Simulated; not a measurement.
# Li2Pr2N4, PBE +U: a self-consistent calculation at fixed positions

Program: an electronic-structure code (development build), plane waves with its own PAW datasets. The cell is a known structure type with other elements put in, at an estimated volume. It was generated, and needn't be a real material.

## Input

Lengths are in Å, energies in eV and positions fractional. Keys for the starting density, mixing and convergence are left out.

```yaml
crystal:
  lattice:
    - [0.0, 4.5848474, 0.0]
    - [4.5848474, 0.0, 0.0]
    - [2.2924237, 2.2924237, -5.76596168]
  atoms:
    - { symbol: Li, position: [0.625, 0.375, 0.25], spin: 0.0 }
    - { symbol: Li, position: [0.375, 0.625, 0.75], spin: 0.0 }
    - { symbol: Pr, position: [0.875, 0.125, 0.75], spin: 2.0 }
    - { symbol: Pr, position: [0.125, 0.875, 0.25], spin: 2.0 }
    - { symbol: "N", position: [0.33425, 0.08425, 0.8315], spin: 0.0 }
    - { symbol: "N", position: [0.08425, 0.33425, 0.3315], spin: 0.0 }
    - { symbol: "N", position: [0.66575, 0.91575, 0.1685], spin: 0.0 }
    - { symbol: "N", position: [0.91575, 0.66575, 0.6685], spin: 0.0 }
kpoints:
  mp_grid: { grid: [4, 4, 3], shift: [0.5, 0.5, 0.0] }
magnetization:
  spin_polarized: true
scf:
  occupations: { method: fermi_dirac, width: 0.0371 }
hamiltonian:
  pseudopotentials: { kind: paw }
  xc: pbe
  hubbard:
    projectors: all-electron-ortho-atomic
    sites: [{ species: Pr, l: f, u_eff: 5.46 }]
basis:
  ecutwfc: 420
```

## Result

- Free energy: -15815.2744 eV per cell, -1976.9093 eV per atom (its zero depends on the PAW datasets)
- Energy extrapolated to zero smearing: -15815.2698 eV per cell
- Valence electrons: 52
- k-points at the start of the run: 24 (the crystal's symmetry wasn't imposed)
- Spin: collinear
- Total spin moment of the cell: about 2.0 μB

Electrons near each atom are the smooth valence density's integral over a sphere (radii in Å: Li 1.40, Pr 1.40, N 1.02). The spheres may overlap, only waves up to 11 Å⁻¹ are summed, and the values aren't ionic charges. The spin moments are the program's own, from other spheres that don't overlap.

| Atom | Electrons | Spin moment, μB |
|---|---|---|
| Li 1 | 2.72 | 0.00 |
| Li 2 | 2.72 | 0.00 |
| Pr 3 | 10.62 | 1.67 |
| Pr 4 | 10.62 | 1.67 |
| N 5 | 4.68 | -0.20 |
| N 6 | 4.68 | -0.20 |
| N 7 | 4.68 | -0.51 |
| N 8 | 4.68 | -0.51 |

Long-wave Fourier components of the smooth valence density, as its integral over the cell times exp(-iG·r), in electrons:

| h k l | d, Å | Re | Im |
|---|---|---|---|
| 0 1 0 | 4.261 | 11.5 | -0.03 |
| 0 1 1 | 4.261 | 11.5 | 0.03 |
| 1 0 0 | 4.261 | 11.5 | -0.03 |
| 1 0 1 | 4.261 | -11.5 | -0.03 |
| 0 1 2 | 2.946 | 1.68 | 0.00 |
| 0 1 -1 | 2.946 | 1.68 | 0.00 |
| 1 0 2 | 2.946 | 1.68 | 0.00 |
| 1 0 -1 | 2.946 | -1.68 | 0.00 |
| 0 0 2 | 2.883 | -21.2 | -0.05 |
| 1 1 0 | 2.826 | 2.42 | 0.01 |
| 1 1 2 | 2.826 | -2.42 | 0.01 |
| 1 -1 1 | 2.826 | -2.41 | 0.01 |
| 1 -1 -1 | 2.826 | 2.41 | 0.01 |
| 0 2 1 | 2.292 | 20.2 | 0.00 |

This state isn't known to be the ground state. An open f shell has many self-consistent states, and a run often ends in a higher one.
